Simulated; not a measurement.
# Ge4N4O2, PBE: a self-consistent calculation at fixed positions

Program: an electronic-structure code (development build), plane waves with its own PAW datasets. The cell is a slab in vacuum. It was generated, and needn't be a real material.

## Input

Lengths are in Å, energies in eV and positions fractional. Keys for the starting density, mixing and convergence are left out.

```yaml
crystal:
  lattice:
    - [5.438062, 0.0, 0.0]
    - [2.319678, -7.16115, 0.0]
    - [0.0, 0.0, 19.92359849]
  atoms:
    - { symbol: Ge, position: [0.358844, 0.714158, 0.4303654] }
    - { symbol: Ge, position: [0.827417, 0.436862, 0.51197094] }
    - { symbol: Ge, position: [0.168744, 0.042759, 0.55042588] }
    - { symbol: Ge, position: [0.254649, 0.607422, 0.57535823] }
    - { symbol: "N", position: [0.456434, 0.578896, 0.49793502] }
    - { symbol: "N", position: [0.852417, 0.252821, 0.56420772] }
    - { symbol: "N", position: [0.948361, 0.367718, 0.42464177] }
    - { symbol: "N", position: [0.12467, 0.964468, 0.45909864] }
    - { symbol: O, position: [0.420801, 0.130606, 0.53872842] }
    - { symbol: O, position: [0.92416, 0.638512, 0.54285902] }
kpoints:
  mp_grid: { grid: [4, 3, 1], shift: [0.0, 0.0, 0.0] }
magnetization:
  spin_polarized: false
scf:
  occupations: { method: fermi_dirac }
hamiltonian:
  pseudopotentials: { kind: paw }
  xc: pbe
basis:
  ecutwfc: 420
```

## Result

- Free energy: -19836.0940 eV per cell, -1983.6094 eV per atom (its zero depends on the PAW datasets)
- Energy extrapolated to zero smearing: -19835.8725 eV per cell
- Valence electrons: 88
- k-points at the start of the run: 7
- Spin: not polarised

Electrons near each atom are the smooth valence density's integral over a sphere (radii in Å: Ge 1.40, N 1.02, O 0.95). The spheres may overlap, only waves up to 11 Å⁻¹ are summed, and the values aren't ionic charges.

| Atom | Electrons |
|---|---|
| Ge 1 | 13.46 |
| Ge 2 | 14.27 |
| Ge 3 | 13.74 |
| Ge 4 | 13.20 |
| N 5 | 5.14 |
| N 6 | 4.82 |
| N 7 | 4.37 |
| N 8 | 4.51 |
| O 9 | 5.52 |
| O 10 | 5.66 |

Long-wave Fourier components of the smooth valence density, as the integral over the cell of the density times exp(-iG·r), in electrons:

| h k l | d, Å | Re | Im |
|---|---|---|---|
| 0 0 1 | 19.924 | -82.0 | 7.13 |
| 0 0 2 | 9.962 | 65.7 | -13.2 |
| 0 1 0 | 7.161 | -14.7 | 7.12 |
| 0 1 1 | 6.739 | 16.9 | -6.11 |
| 0 1 -1 | 6.739 | 10.2 | -5.79 |
| 0 0 3 | 6.641 | -43.2 | 17.6 |
| 0 1 2 | 5.815 | -16.9 | 2.94 |
| 0 1 -2 | 5.815 | -4.21 | 2.66 |
| 1 0 0 | 5.173 | 9.14 | -20.2 |
| 1 0 1 | 5.007 | -6.44 | 21.4 |
| 1 0 -1 | 5.007 | -10.9 | 14.1 |
| 1 1 0 | 4.986 | 19.3 | -25.4 |
| 0 0 4 | 4.981 | 19.6 | -19.9 |
| 0 1 3 | 4.870 | 15.4 | 1.58 |

This state isn't known to be the ground state.
